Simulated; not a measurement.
# Zr2W4, a composed functional: a self-consistent calculation at fixed positions

Program: an electronic-structure code (development build), plane waves with its own PAW datasets. The cell is a known structure type with other elements put in, at an estimated volume. It was generated, and needn't be a real material.

## Input

Lengths are in Å, energies in eV and positions fractional. Keys for the starting density, mixing and convergence are left out.

```yaml
crystal:
  lattice:
    - [0.0, 3.697299, 3.697299]
    - [3.697299, 0.0, 3.697299]
    - [3.697299, 3.697299, 0.0]
  atoms:
    - { symbol: Zr, position: [0.0, 0.0, 0.0] }
    - { symbol: Zr, position: [0.25, 0.25, 0.25] }
    - { symbol: W, position: [0.625, 0.625, 0.625] }
    - { symbol: W, position: [0.125, 0.625, 0.625] }
    - { symbol: W, position: [0.625, 0.625, 0.125] }
    - { symbol: W, position: [0.625, 0.125, 0.625] }
kpoints:
  mp_grid: { grid: [4, 4, 4], shift: [0.0, 0.0, 0.0] }
magnetization:
  spin_polarized: false
scf:
  occupations: { method: gaussian, width: 0.0653 }
  lower_state_search: "off"
hamiltonian:
  pseudopotentials: { kind: paw }
  xc: { exchange: r2scan, correlation: pbesol }
basis:
  ecutwfc: 500
```

## Result

- Free energy: -50042.6702 eV per cell, -8340.4450 eV per atom (its zero depends on the PAW datasets)
- Energy extrapolated to zero smearing: -50042.6701 eV per cell
- Valence electrons: 80
- k-points at the start of the run: 8
- Spin: not polarised

Electrons near each atom are the smooth valence density's integral over a sphere (radii in Å: Zr 1.40, W 1.40). The spheres may overlap, only waves up to 11 Å⁻¹ are summed, and the values aren't ionic charges.

| Atom | Electrons |
|---|---|
| Zr 1 | 10.14 |
| Zr 2 | 10.14 |
| W 3 | 12.95 |
| W 4 | 12.95 |
| W 5 | 12.95 |
| W 6 | 12.95 |

Long-wave Fourier components of the smooth valence density, as its integral over the cell times exp(-iG·r), in electrons:

| h k l | d, Å | Re | Im |
|---|---|---|---|
| 0 1 0 | 4.269 | -5.98 | 5.98 |
| 1 0 0 | 4.269 | -5.98 | 5.98 |
| 1 1 1 | 4.269 | -5.98 | -5.98 |
| 0 0 1 | 4.269 | -5.98 | 5.98 |
| 1 -1 0 | 2.614 | 9.89 | 0.00 |
| 0 1 -1 | 2.614 | 9.89 | 0.00 |
| 1 0 -1 | 2.614 | 9.89 | 0.00 |
| 1 2 1 | 2.614 | 9.89 | 0.00 |
| 2 1 1 | 2.614 | 9.89 | 0.00 |
| 1 1 2 | 2.614 | 9.89 | 0.00 |
| 0 2 1 | 2.230 | 10.6 | 10.6 |
| 1 2 0 | 2.230 | 10.6 | 10.6 |
| 1 -1 1 | 2.230 | 10.6 | -10.6 |
| 1 -1 -1 | 2.230 | 10.6 | 10.6 |

This state isn't known to be the ground state.
